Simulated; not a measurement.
# Ni2S2Tl, PBE: a self-consistent calculation at fixed positions

Program: an electronic-structure code (development build), plane waves with its own PAW datasets. The cell is a known structure type with other elements put in, then strained and with its atoms displaced. It was generated, and needn't be a real material.

## Input

Lengths are in Å, energies in eV and positions fractional. Keys for the starting density, mixing and convergence are left out.

```yaml
crystal:
  lattice:
    - [0.008142, 3.804515, 0.004899]
    - [3.809734, 0.008142, 0.001039]
    - [1.907135, 1.897832, -6.575883]
  atoms:
    - { symbol: Ni, position: [0.714227, 0.243139, 0.511983] }
    - { symbol: Ni, position: [0.228285, 0.698009, 0.499719] }
    - { symbol: S, position: [0.371562, 0.350825, 0.298096] }
    - { symbol: S, position: [0.636503, 0.670896, 0.691056] }
    - { symbol: Tl, position: [0.021971, 0.999575, 0.963105] }
kpoints:
  mp_grid: { grid: [5, 5, 3], shift: [0.5, 0.0, 0.5] }
magnetization:
  spin_polarized: false
scf:
  occupations: { method: fermi_dirac }
  lower_state_search: "off"
hamiltonian:
  pseudopotentials: { kind: paw }
  xc: pbe
basis:
  ecutwfc: 420
```

## Result

- Free energy: -24929.1474 eV per cell, -4985.8295 eV per atom (its zero depends on the PAW datasets)
- Energy extrapolated to zero smearing: -24929.0542 eV per cell
- Valence electrons: 61
- k-points at the start of the run: 38
- Spin: not polarised

Electrons near each atom are the smooth valence density's integral over a sphere (radii in Å: Ni 1.38, S 1.32, Tl 1.40). The spheres may overlap, only waves up to 11 Å⁻¹ are summed, and the values aren't ionic charges.

| Atom | Electrons |
|---|---|
| Ni 1 | 17.93 |
| Ni 2 | 17.89 |
| S 3 | 5.41 |
| S 4 | 5.50 |
| Tl 5 | 11.13 |

Long-wave Fourier components of the smooth valence density, as its integral over the cell times exp(-iG·r), in electrons:

| h k l | d, Å | Re | Im |
|---|---|---|---|
| 0 0 1 | 6.579 | -26.1 | 3.65 |
| 0 1 0 | 3.660 | 0.47 | -0.52 |
| 0 1 1 | 3.659 | 9.02 | 2.85 |
| 1 0 0 | 3.657 | 2.26 | -1.26 |
| 1 0 1 | 3.652 | 5.12 | 0.77 |
| 0 0 2 | 3.289 | 30.2 | 0.97 |
| 1 0 -1 | 2.878 | 12.7 | -2.14 |
| 0 1 -1 | 2.877 | 13.7 | -1.35 |
| 0 1 2 | 2.875 | 4.62 | 2.30 |
| 1 0 2 | 2.870 | 11.8 | 2.39 |
| 1 1 1 | 2.698 | -13.8 | -7.94 |
| 1 -1 0 | 2.686 | -15.1 | -0.55 |
| 1 1 0 | 2.498 | 27.4 | 8.13 |
| 1 1 2 | 2.494 | 27.0 | 8.84 |

This state isn't known to be the ground state.
